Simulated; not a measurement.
# TbB2Co3, PBE: a self-consistent calculation at fixed positions

Program: an electronic-structure code (development build), plane waves with its own PAW datasets. The cell is a known structure type with other elements put in, at an estimated volume. It was generated, and needn't be a real material.

## Input

Lengths are in Å, energies in eV and positions fractional. Keys for the starting density, mixing and convergence are left out.

```yaml
crystal:
  lattice:
    - [5.020339, 0.0, 0.0]
    - [-2.510169, 4.347741, 0.0]
    - [0.0, 0.0, 3.07254]
  atoms:
    - { symbol: Tb, position: [0.0, 0.0, 0.0] }
    - { symbol: B, position: [0.3333, 0.6667, 0.0] }
    - { symbol: B, position: [0.6666, 0.3333, 0.0] }
    - { symbol: Co, position: [0.5, 0.0, 0.5] }
    - { symbol: Co, position: [0.5, 0.5, 0.5] }
    - { symbol: Co, position: [0.0, 0.5, 0.5] }
kpoints:
  mp_grid: { grid: [4, 4, 6], shift: [0.0, 0.0, 0.5] }
magnetization:
  spin_polarized: false
scf:
  occupations: { method: fermi_dirac }
  lower_state_search: "off"
hamiltonian:
  pseudopotentials: { kind: paw }
  xc: pbe
basis:
  ecutwfc: 420
```

## Result

- Free energy: -25631.6442 eV per cell, -4271.9407 eV per atom (its zero depends on the PAW datasets)
- Energy extrapolated to zero smearing: -25631.2078 eV per cell
- Valence electrons: 76
- k-points at the start of the run: 21
- Spin: not polarised

Electrons near each atom are the smooth valence density's integral over a sphere (radii in Å: Tb 1.40, B 1.15, Co 1.39). The spheres may overlap, only waves up to 11 Å⁻¹ are summed, and the values aren't ionic charges.

| Atom | Electrons |
|---|---|
| Tb 1 | 16.97 |
| B 2 | 2.93 |
| B 3 | 2.93 |
| Co 4 | 17.27 |
| Co 5 | 17.27 |
| Co 6 | 17.27 |

Long-wave Fourier components of the smooth valence density, as its integral over the cell times exp(-iG·r), in electrons:

| h k l | d, Å | Re | Im |
|---|---|---|---|
| 1 0 0 | 4.348 | -2.04 | 0.00 |
| 1 -1 0 | 4.348 | -2.04 | 0.00 |
| 0 1 0 | 4.348 | -2.04 | 0.00 |
| 0 0 1 | 3.072 | -23.6 | 0.00 |
| 2 -1 0 | 2.510 | 0.42 | 0.00 |
| 1 1 0 | 2.510 | 0.42 | 0.00 |
| 1 -2 0 | 2.510 | 0.42 | 0.00 |
| 1 0 1 | 2.509 | 20.3 | 0.00 |
| 1 0 -1 | 2.509 | 20.3 | 0.00 |
| 1 -1 1 | 2.509 | 20.3 | 0.00 |
| 1 -1 -1 | 2.509 | 20.3 | 0.00 |
| 0 1 1 | 2.509 | 20.3 | 0.00 |
| 0 1 -1 | 2.509 | 20.3 | 0.00 |
| 2 0 0 | 2.174 | 38.4 | 0.00 |

This state isn't known to be the ground state.
